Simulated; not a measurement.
# Se2ErRb, PBEsol with spin-orbit coupling: a self-consistent calculation at fixed positions

Program: an electronic-structure code (development build), plane waves with its own PAW datasets. The cell matches entry 4318777 of the Crystallography Open Database, at 1.019 times its volume per atom.

## Input

Lengths are in Å, energies in eV and positions fractional. Keys for the starting density, mixing and convergence are left out.

```yaml
crystal:
  lattice:
    - [4.180735, 0.0, 0.0]
    - [-2.090368, 3.620627, 0.0]
    - [0.0, -2.413748, 7.909058]
  atoms:
    - { symbol: Se, position: [0.2322, 0.4644, 0.6966] }
    - { symbol: Se, position: [0.7678, 0.5356, 0.3034] }
    - { symbol: Er, position: [0.5, 0.0, 0.5], spin: 3, spin_axis: [-0.9864, -0.01025, -0.16401] }
    - { symbol: Rb, position: [0.0, 0.0, 0.0] }
kpoints:
  mp_grid: { grid: [5, 5, 3], shift: [0.0, 0.0, 0.0] }
magnetization:
  noncollinear: true
  spin_orbit: true
scf:
  occupations: { method: cold, width: 0.0163 }
hamiltonian:
  pseudopotentials: { kind: paw_fr }
  xc: pbesol
basis:
  ecutwfc: 420
```

## Result

- Free energy: -26060.0782 eV per cell, -6515.0196 eV per atom (its zero depends on the PAW datasets)
- Energy extrapolated to zero smearing: -26060.0781 eV per cell
- Valence electrons: 63
- k-points at the start of the run: 38
- Spin: spinor wavefunctions
- Total spin moment of the cell: about (-0.5, 1.0, -2.4) μB

Electrons near each atom are the smooth valence density's integral over a sphere (radii in Å: Se 1.40, Er 1.40, Rb 1.40). The spheres may overlap, only waves up to 11 Å⁻¹ are summed, and the values aren't ionic charges. The spin moments are the program's own, under a smooth weight round each atom that overlaps its neighbours', so an atom can show some of a neighbour's spin and they needn't add up to the total.

| Atom | Electrons | Spin moment (x, y, z), μB |
|---|---|---|
| Se 1 | 15.09 | -0.01, 0.01, -0.04 |
| Se 2 | 15.09 | -0.01, 0.01, -0.04 |
| Er 3 | 19.83 | -0.45, 0.91, -2.13 |
| Rb 4 | 7.45 | 0.00, 0.00, 0.00 |

Long-wave Fourier components of the smooth valence density, as its integral over the cell times exp(-iG·r), in electrons:

| h k l | d, Å | Re | Im |
|---|---|---|---|
| 0 0 1 | 7.909 | -22.5 | 0.00 |
| 0 0 2 | 3.954 | 2.24 | 0.00 |
| 0 1 -1 | 3.579 | -8.11 | 0.00 |
| 1 -1 0 | 3.579 | -8.11 | 0.00 |
| 1 0 0 | 3.579 | -8.11 | 0.00 |
| 0 1 0 | 3.463 | -2.67 | 0.00 |
| 1 -1 1 | 3.463 | -2.67 | 0.00 |
| 1 0 -1 | 3.463 | -2.67 | 0.00 |
| 0 1 -2 | 3.090 | 39.1 | 0.00 |
| 1 -1 -1 | 3.090 | 39.1 | 0.00 |
| 1 0 1 | 3.090 | 39.1 | 0.00 |
| 0 1 1 | 2.878 | 1.18 | 0.00 |
| 1 -1 2 | 2.878 | 1.17 | 0.00 |
| 1 0 -2 | 2.878 | 1.17 | 0.00 |

This state isn't known to be the ground state. An open f shell has many self-consistent states, and a run often ends in a higher one.
